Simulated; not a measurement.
# Ru2O6La2, PBE +U: a self-consistent calculation at fixed positions

Program: an electronic-structure code (development build), plane waves with its own PAW datasets. The cell is a known structure type with other elements put in, at an estimated volume. It was generated, and needn't be a real material.

## Input

Lengths are in Å, energies in eV and positions fractional. Keys for the starting density, mixing and convergence are left out.

```yaml
crystal:
  lattice:
    - [0.0, 3.98527945, 3.98527945]
    - [3.98527945, 0.0, 3.98527945]
    - [3.98527945, 3.98527945, 0.0]
  atoms:
    - { symbol: Ru, position: [0.0, 0.0, 0.0], spin: 2.0 }
    - { symbol: Ru, position: [0.5, 0.5, 0.5], spin: 2.0 }
    - { symbol: O, position: [0.75, 0.25, 0.25] }
    - { symbol: O, position: [0.25, 0.75, 0.75] }
    - { symbol: O, position: [0.25, 0.75, 0.25] }
    - { symbol: O, position: [0.75, 0.25, 0.75] }
    - { symbol: O, position: [0.25, 0.25, 0.75] }
    - { symbol: O, position: [0.75, 0.75, 0.25] }
    - { symbol: La, position: [0.25, 0.25, 0.25] }
    - { symbol: La, position: [0.75, 0.75, 0.75] }
kpoints:
  mp_grid: { grid: [4, 4, 4], shift: [0.0, 0.0, 0.0] }
magnetization:
  spin_polarized: true
scf:
  occupations: { method: fermi_dirac }
hamiltonian:
  pseudopotentials: { kind: paw }
  xc: pbe
  hubbard:
    sites: [{ species: Ru, l: d, u_eff: 2.43 }]
    projectors: all-electron-ortho-atomic
basis:
  ecutwfc: 420
```

## Result

- Free energy: -27662.9884 eV per cell, -2766.2988 eV per atom (its zero depends on the PAW datasets)
- Energy extrapolated to zero smearing: -27662.9406 eV per cell
- Valence electrons: 90
- k-points at the start of the run: 36 (the crystal's symmetry wasn't imposed)
- Spin: collinear
- Total spin moment of the cell: about 1.9 μB

Electrons near each atom are the smooth valence density's integral over a sphere (radii in Å: Ru 1.40, O 0.95, La 1.40). The spheres may overlap, only waves up to 11 Å⁻¹ are summed, and the values aren't ionic charges. The spin moments are the program's own, from other spheres that don't overlap.

| Atom | Electrons | Spin moment, μB |
|---|---|---|
| Ru 1 | 15.86 | 0.57 |
| Ru 2 | 15.86 | 0.55 |
| O 3 | 5.72 | 0.07 |
| O 4 | 5.72 | 0.07 |
| O 5 | 5.72 | 0.07 |
| O 6 | 5.72 | 0.07 |
| O 7 | 5.72 | 0.06 |
| O 8 | 5.72 | 0.06 |
| La 9 | 8.06 | 0.00 |
| La 10 | 8.06 | 0.00 |

Long-wave Fourier components of the smooth valence density, as the integral over the cell of the density times exp(-iG·r), in electrons:

| h k l | d, Å | Re | Im |
|---|---|---|---|
| 0 1 1 | 3.985 | 22.0 | 0.00 |
| 1 0 1 | 3.985 | 22.0 | 0.00 |
| 1 1 0 | 3.985 | 21.9 | 0.00 |
| 0 1 -1 | 2.818 | 16.6 | 0.00 |
| 1 0 -1 | 2.818 | 16.6 | 0.00 |
| 1 1 2 | 2.818 | 16.6 | 0.00 |
| 1 2 1 | 2.818 | 16.6 | 0.00 |
| 1 -1 0 | 2.818 | 16.5 | 0.00 |
| 2 1 1 | 2.818 | 16.6 | 0.00 |
| 0 2 1 | 2.403 | -0.06 | 0.00 |
| 2 0 1 | 2.403 | -0.06 | 0.00 |
| 1 1 -1 | 2.403 | 0.06 | 0.00 |
| 1 2 0 | 2.403 | 0.05 | 0.00 |
| 1 -1 1 | 2.403 | -0.06 | 0.00 |

This state isn't known to be the ground state.
